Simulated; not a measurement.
# LaLiGa2, LDA with spin-orbit coupling: a self-consistent calculation at fixed positions

Program: an electronic-structure code (development build), plane waves with its own PAW datasets. The cell is a known structure type with other elements put in, then strained and with its atoms displaced. It was generated, and needn't be a real material.

## Input

Lengths are in Å, energies in eV and positions fractional. Keys for the starting density, mixing and convergence are left out.

```yaml
crystal:
  lattice:
    - [0.098255, 3.325293, 3.354889]
    - [3.25663, 0.08989, 3.363254]
    - [3.239174, 3.316202, 0.107346]
  atoms:
    - { symbol: La, position: [0.951615, 0.022137, 0.99077] }
    - { symbol: Li, position: [0.511376, 0.527018, 0.500954] }
    - { symbol: Ga, position: [0.198187, 0.174577, 0.271567] }
    - { symbol: Ga, position: [0.729797, 0.752363, 0.723285] }
kpoints:
  mp_grid: { grid: [5, 5, 5], shift: [0.0, 0.0, 0.0] }
magnetization:
  noncollinear: true
  spin_orbit: true
scf:
  occupations: { method: cold, width: 0.0353 }
hamiltonian:
  pseudopotentials: { kind: paw_fr }
  xc: lda
basis:
  ecutwfc: 420
```

## Result

- Free energy: -13697.7875 eV per cell, -3424.4469 eV per atom (its zero depends on the PAW datasets)
- Energy extrapolated to zero smearing: -13697.7873 eV per cell
- Valence electrons: 40
- k-points at the start of the run: 63
- Spin: spinor wavefunctions, with every site's spin moment under 0.01 μB

Electrons near each atom are the smooth valence density's integral over a sphere (radii in Å: La 1.40, Li 1.40, Ga 1.40). The spheres may overlap, only waves up to 11 Å⁻¹ are summed, and the values aren't ionic charges.

| Atom | Electrons |
|---|---|
| La 1 | 8.59 |
| Li 2 | 3.05 |
| Ga 3 | 12.28 |
| Ga 4 | 12.23 |

Long-wave Fourier components of the smooth valence density, as its integral over the cell times exp(-iG·r), in electrons:

| h k l | d, Å | Re | Im |
|---|---|---|---|
| 1 1 1 | 3.877 | 0.08 | 0.03 |
| 0 1 0 | 3.738 | 8.19 | 0.69 |
| 1 0 0 | 3.723 | 5.12 | 2.26 |
| 0 0 1 | 3.712 | 0.31 | 0.28 |
| 1 1 0 | 3.303 | -9.63 | -7.67 |
| 1 0 1 | 3.274 | -12.2 | -3.09 |
| 0 1 1 | 3.197 | -11.8 | -5.28 |
| 2 1 1 | 2.360 | 15.0 | 10.3 |
| 1 2 1 | 2.338 | 14.5 | 8.65 |
| 1 1 2 | 2.315 | 17.3 | 7.44 |
| 0 1 -1 | 2.292 | 17.5 | 2.32 |
| 1 -1 0 | 2.260 | 18.5 | 1.00 |
| 1 0 -1 | 2.258 | 17.9 | 3.46 |
| 2 2 1 | 2.025 | 4.31 | 6.93 |

This state isn't known to be the ground state.
